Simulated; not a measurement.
# Ca4C6Li2H2, a composed functional: a self-consistent calculation at fixed positions

Program: an electronic-structure code (development build), plane waves with its own PAW datasets. The cell is strained, with displaced atoms. It was generated, and needn't be a real material.

## Input

Lengths are in Å, energies in eV and positions fractional. Keys for the starting density, mixing and convergence are left out.

```yaml
crystal:
  lattice:
    - [6.577981, 0.102371, 0.194117]
    - [0.102371, 6.631761, -0.171337]
    - [0.106731, -0.094206, 3.91221]
  atoms:
    - { symbol: Ca, position: [0.182082, 0.68208, 0.502272] }
    - { symbol: Ca, position: [0.318997, 0.182441, 0.498081] }
    - { symbol: Ca, position: [0.821428, 0.317913, 0.49754] }
    - { symbol: Ca, position: [0.68283, 0.814427, 0.494386] }
    - { symbol: C, position: [0.638855, 0.145273, 0.008274] }
    - { symbol: C, position: [0.862457, 0.635231, 0.002835] }
    - { symbol: C, position: [0.361906, 0.857862, 0.996796] }
    - { symbol: C, position: [0.136004, 0.362851, 0.99411] }
    - { symbol: C, position: [0.998606, 0.496295, 0.99457] }
    - { symbol: C, position: [0.502826, 0.002012, 0.002132] }
    - { symbol: Li, position: [0.997206, 0.994947, 0.010452] }
    - { symbol: Li, position: [0.506616, 0.50193, 0.998248] }
    - { symbol: H, position: [0.995207, 0.999964, 0.505399] }
    - { symbol: H, position: [0.498078, 0.494253, 0.501786] }
kpoints:
  mp_grid: { grid: [3, 3, 5], shift: [0.0, 0.5, 0.5] }
magnetization:
  spin_polarized: false
scf:
  occupations: { method: gaussian, width: 0.1198 }
  lower_state_search: "off"
hamiltonian:
  pseudopotentials: { kind: paw }
  xc: { exchange: { rpw86: 0.8, rpbe: 0.2 }, correlation: lyp }
basis:
  ecutwfc: 420
```

## Result

- Free energy: -9308.9199 eV per cell, -664.9228 eV per atom (its zero depends on the PAW datasets)
- Energy extrapolated to zero smearing: -9308.9199 eV per cell
- Valence electrons: 72
- k-points at the start of the run: 23
- Spin: not polarised

Electrons near each atom are the smooth valence density's integral over a sphere (radii in Å: Ca 1.40, C 1.06, Li 1.40, H 0.66). The spheres may overlap, only waves up to 11 Å⁻¹ are summed, and the values aren't ionic charges.

| Atom | Electrons |
|---|---|
| Ca 1 | 8.56 |
| Ca 2 | 8.59 |
| Ca 3 | 8.58 |
| Ca 4 | 8.60 |
| C 5 | 4.19 |
| C 6 | 4.36 |
| C 7 | 4.14 |
| C 8 | 4.39 |
| C 9 | 5.06 |
| C 10 | 4.70 |
| Li 11 | 2.79 |
| Li 12 | 2.81 |
| H 13 | 0.70 |
| H 14 | 0.70 |

Long-wave Fourier components of the smooth valence density, as its integral over the cell times exp(-iG·r), in electrons:

| h k l | d, Å | Re | Im |
|---|---|---|---|
| 0 1 0 | 6.623 | -0.46 | -0.05 |
| 1 0 0 | 6.568 | 0.21 | 0.26 |
| 1 1 0 | 4.743 | -10.5 | -0.22 |
| 1 -1 0 | 4.588 | -10.3 | -0.08 |
| 0 0 1 | 3.903 | -6.42 | -0.39 |
| 1 0 1 | 3.444 | 0.55 | 0.43 |
| 0 1 -1 | 3.441 | -0.03 | 0.40 |
| 0 2 0 | 3.312 | -7.93 | 0.05 |
| 0 1 1 | 3.290 | -0.19 | -0.53 |
| 2 0 0 | 3.284 | -7.11 | 0.20 |
| 1 0 -1 | 3.273 | -0.59 | 0.03 |
| 1 -1 1 | 3.091 | -3.18 | -0.29 |
| 1 1 1 | 3.022 | -2.51 | 0.06 |
| 1 1 -1 | 3.006 | -2.61 | -0.10 |

This state isn't known to be the ground state.
